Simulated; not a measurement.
# B, PBE: a self-consistent calculation at fixed positions

Program: an electronic-structure code (development build), plane waves with its own PAW datasets. The system is an isolated atom, molecule or cluster in a periodic box.

## Input

Lengths are in Å, energies in eV and positions fractional. Keys for the starting density, mixing and convergence are left out.

```yaml
crystal:
  lattice:
    - [9.210512, 0.0, 0.0]
    - [0.0, 8.347821, 0.0]
    - [0.0, 0.0, 5.68493]
  atoms:
    - { symbol: B, position: [0.468977, 0.984305, 0.534316] }
kpoints:
  mp_grid: { grid: [1, 1, 1], shift: [0.0, 0.0, 0.0] }
magnetization:
  spin_polarized: false
scf:
  occupations: { method: fermi_dirac }
  lower_state_search: "off"
hamiltonian:
  pseudopotentials: { kind: paw }
  xc: pbe
basis:
  ecutwfc: 420
```

## Result

- Free energy: -149.4927 eV per cell, -149.4927 eV per atom (its zero depends on the PAW datasets)
- Energy extrapolated to zero smearing: -149.3631 eV per cell
- Valence electrons: 3
- k-points at the start of the run: 1
- Spin: not polarised

Electrons near each atom are the smooth valence density's integral over a sphere (radii in Å: B 1.15). The spheres may overlap, only waves up to 11 Å⁻¹ are summed, and the values aren't ionic charges.

| Atom | Electrons |
|---|---|
| B 1 | 1.87 |

Long-wave Fourier components of the smooth valence density, as its integral over the cell times exp(-iG·r), in electrons:

| h k l | d, Å | Re | Im |
|---|---|---|---|
| 1 0 0 | 9.210 | -2.61 | -0.52 |
| 0 1 0 | 8.348 | 2.58 | 0.26 |
| 1 1 0 | 6.185 | -2.22 | -0.67 |
| 1 -1 0 | 6.185 | -2.31 | -0.22 |
| 0 0 1 | 5.685 | -2.24 | 0.49 |
| 1 0 1 | 4.838 | 2.06 | -0.04 |
| 1 0 -1 | 4.838 | 1.89 | 0.82 |
| 0 1 1 | 4.699 | -2.00 | 0.23 |
| 0 1 -1 | 4.699 | -1.91 | -0.62 |
| 2 0 0 | 4.605 | 1.76 | 0.72 |
| 1 1 1 | 4.186 | 1.80 | 0.14 |
| 1 1 -1 | 4.186 | 1.58 | 0.88 |
| 1 -1 1 | 4.186 | 1.80 | -0.21 |
| 1 -1 -1 | 4.186 | 1.72 | 0.56 |

This state isn't known to be the ground state.
